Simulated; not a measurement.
# La3Br3Sn, PBE: a self-consistent calculation at fixed positions

Program: an electronic-structure code (development build), plane waves with its own PAW datasets. The cell is a known structure type with other elements put in, then strained and with its atoms displaced. It was generated, and needn't be a real material.

## Input

Lengths are in Å, energies in eV and positions fractional. Keys for the starting density, mixing and convergence are left out.

```yaml
crystal:
  lattice:
    - [6.062394, -0.016307, -0.010571]
    - [-0.016307, 6.049774, -0.039311]
    - [-0.010571, -0.039311, 6.109547]
  atoms:
    - { symbol: La, position: [0.506044, 0.49171, 0.003259] }
    - { symbol: La, position: [0.023039, 0.515727, 0.434483] }
    - { symbol: La, position: [0.538879, 0.018465, 0.539518] }
    - { symbol: Br, position: [0.511697, 0.996466, 0.004796] }
    - { symbol: Br, position: [0.014317, 0.507268, 0.018505] }
    - { symbol: Br, position: [0.041258, 0.99622, 0.448907] }
    - { symbol: Sn, position: [0.500605, 0.489037, 0.522175] }
kpoints:
  mp_grid: { grid: [3, 3, 3], shift: [0.0, 0.5, 0.0] }
magnetization:
  spin_polarized: false
scf:
  occupations: { method: cold, width: 0.0339 }
  lower_state_search: "off"
hamiltonian:
  pseudopotentials: { kind: paw }
  xc: pbe
basis:
  ecutwfc: 420
```

## Result

- Free energy: -33132.3520 eV per cell, -4733.1931 eV per atom (its zero depends on the PAW datasets)
- Energy extrapolated to zero smearing: -33132.3514 eV per cell
- Valence electrons: 68
- k-points at the start of the run: 14
- Spin: not polarised

Electrons near each atom are the smooth valence density's integral over a sphere (radii in Å: La 1.40, Br 1.40, Sn 1.40). The spheres may overlap, only waves up to 11 Å⁻¹ are summed, and the values aren't ionic charges.

| Atom | Electrons |
|---|---|
| La 1 | 8.29 |
| La 2 | 8.38 |
| La 3 | 8.29 |
| Br 4 | 6.17 |
| Br 5 | 6.27 |
| Br 6 | 6.16 |
| Sn 7 | 12.60 |

Long-wave Fourier components of the smooth valence density, as its integral over the cell times exp(-iG·r), in electrons:

| h k l | d, Å | Re | Im |
|---|---|---|---|
| 0 0 1 | 6.109 | -13.6 | -2.39 |
| 1 0 0 | 6.062 | -14.9 | -0.38 |
| 0 1 0 | 6.049 | -14.9 | -0.90 |
| 0 1 -1 | 4.327 | -1.03 | -1.05 |
| 1 0 -1 | 4.311 | 1.35 | 7.86 |
| 1 0 1 | 4.296 | -0.95 | -6.70 |
| 1 -1 0 | 4.294 | -0.37 | -0.91 |
| 0 1 1 | 4.271 | 0.27 | 2.48 |
| 1 1 0 | 4.271 | 0.32 | 4.34 |
| 1 -1 1 | 3.524 | -5.47 | 2.31 |
| 1 1 -1 | 3.519 | -5.43 | -3.34 |
| 1 -1 -1 | 3.502 | -4.96 | -0.57 |
| 1 1 1 | 3.481 | -5.83 | -0.45 |
| 0 0 2 | 3.055 | 26.6 | -0.44 |

This state isn't known to be the ground state.
